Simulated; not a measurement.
# AuTeSn, a composed functional: a self-consistent calculation at fixed positions

Program: an electronic-structure code (development build), plane waves with its own PAW datasets. The cell is a known structure type with other elements put in, then strained and with its atoms displaced. It was generated, and needn't be a real material.

## Input

Lengths are in Å, energies in eV and positions fractional. Keys for the starting density, mixing and convergence are left out.

```yaml
crystal:
  lattice:
    - [0.162106, 3.319975, 3.530398]
    - [3.593326, 0.049733, 3.642771]
    - [3.493088, 3.33211, 0.149971]
  atoms:
    - { symbol: Au, position: [0.25519, 0.299462, 0.230663] }
    - { symbol: Te, position: [0.501132, 0.520996, 0.472749] }
    - { symbol: Sn, position: [0.988152, 0.005399, 0.996583] }
kpoints:
  mp_grid: { grid: [5, 5, 5], shift: [0.5, 0.5, 0.0] }
magnetization:
  spin_polarized: false
scf:
  occupations: { method: gaussian, width: 0.0557 }
  lower_state_search: "off"
hamiltonian:
  pseudopotentials: { kind: paw }
  xc: { exchange: rpw86, correlation: lda }
basis:
  ecutwfc: 420
```

## Result

- Free energy: -26542.9009 eV per cell, -8847.6336 eV per atom (its zero depends on the PAW datasets)
- Energy extrapolated to zero smearing: -26542.9002 eV per cell
- Valence electrons: 49
- k-points at the start of the run: 63
- Spin: not polarised

Electrons near each atom are the smooth valence density's integral over a sphere (radii in Å: Au 1.40, Te 1.40, Sn 1.40). The spheres may overlap, only waves up to 11 Å⁻¹ are summed, and the values aren't ionic charges.

| Atom | Electrons |
|---|---|
| Au 1 | 17.90 |
| Te 2 | 14.12 |
| Sn 3 | 12.19 |

Long-wave Fourier components of the smooth valence density, as its integral over the cell times exp(-iG·r), in electrons:

| h k l | d, Å | Re | Im |
|---|---|---|---|
| 1 1 1 | 4.084 | 1.58 | 14.4 |
| 0 1 0 | 4.004 | -5.86 | -12.5 |
| 0 0 1 | 3.863 | 0.31 | -15.7 |
| 1 0 0 | 3.843 | -2.05 | -13.2 |
| 1 1 0 | 3.504 | 7.24 | 3.34 |
| 0 1 1 | 3.454 | 6.73 | 2.77 |
| 1 0 1 | 3.301 | 6.17 | 1.39 |
| 1 2 1 | 2.558 | 23.6 | -5.72 |
| 2 1 1 | 2.415 | 23.1 | -1.28 |
| 1 1 2 | 2.408 | 23.2 | 1.13 |
| 0 1 -1 | 2.391 | 22.0 | -6.46 |
| 1 0 -1 | 2.373 | 22.7 | -2.38 |
| 1 -1 0 | 2.366 | 22.4 | 4.11 |
| 2 2 1 | 2.153 | -5.10 | -5.36 |

This state isn't known to be the ground state.
